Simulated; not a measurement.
# Bi2SmIO4, PBE: a self-consistent calculation at fixed positions

Program: an electronic-structure code (development build), plane waves with its own PAW datasets. The cell is a known structure type with other elements put in, at an estimated volume. It was generated, and needn't be a real material.

## Input

Lengths are in Å, energies in eV and positions fractional. Keys for the starting density, mixing and convergence are left out.

```yaml
crystal:
  lattice:
    - [3.876412, 0.0, 0.0]
    - [0.0, 3.876412, 0.0]
    - [0.0, 0.0, 9.499829]
  atoms:
    - { symbol: Bi, position: [0.5, 0.5, 0.7414] }
    - { symbol: Bi, position: [0.5, 0.5, 0.2586] }
    - { symbol: Sm, position: [0.0, 0.0, 0.0] }
    - { symbol: I, position: [0.0, 0.0, 0.5] }
    - { symbol: O, position: [0.5, 0.0, 0.858] }
    - { symbol: O, position: [0.0, 0.5, 0.858] }
    - { symbol: O, position: [0.5, 0.0, 0.142] }
    - { symbol: O, position: [0.0, 0.5, 0.142] }
kpoints:
  mp_grid: { grid: [5, 5, 2], shift: [0.0, 0.0, 0.0] }
magnetization:
  spin_polarized: false
scf:
  occupations: { method: fermi_dirac }
  lower_state_search: "off"
hamiltonian:
  pseudopotentials: { kind: paw }
  xc: pbe
basis:
  ecutwfc: 420
```

## Result

- Free energy: -42820.1650 eV per cell, -5352.5206 eV per atom (its zero depends on the PAW datasets)
- Energy extrapolated to zero smearing: -42819.8207 eV per cell
- Valence electrons: 87
- k-points at the start of the run: 12
- Spin: not polarised

Electrons near each atom are the smooth valence density's integral over a sphere (radii in Å: Bi 1.40, Sm 1.40, I 1.40, O 0.95). The spheres may overlap, only waves up to 11 Å⁻¹ are summed, and the values aren't ionic charges.

| Atom | Electrons |
|---|---|
| Bi 1 | 12.76 |
| Bi 2 | 12.76 |
| Sm 3 | 13.84 |
| I 4 | 15.13 |
| O 5 | 5.70 |
| O 6 | 5.70 |
| O 7 | 5.70 |
| O 8 | 5.70 |

Long-wave Fourier components of the smooth valence density, as its integral over the cell times exp(-iG·r), in electrons:

| h k l | d, Å | Re | Im |
|---|---|---|---|
| 0 0 1 | 9.500 | 12.0 | 0.00 |
| 0 0 2 | 4.750 | -1.04 | 0.00 |
| 0 1 0 | 3.876 | 3.43 | 0.00 |
| 1 0 0 | 3.876 | 3.43 | 0.00 |
| 0 1 1 | 3.589 | -0.36 | 0.00 |
| 0 1 -1 | 3.589 | -0.36 | 0.00 |
| 1 0 1 | 3.589 | -0.36 | 0.00 |
| 1 0 -1 | 3.589 | -0.36 | 0.00 |
| 0 0 3 | 3.167 | -15.5 | 0.00 |
| 0 1 2 | 3.003 | 34.5 | 0.00 |
| 0 1 -2 | 3.003 | 34.5 | 0.00 |
| 1 0 2 | 3.003 | 34.5 | 0.00 |
| 1 0 -2 | 3.003 | 34.5 | 0.00 |
| 1 1 0 | 2.741 | 14.4 | 0.00 |

This state isn't known to be the ground state.
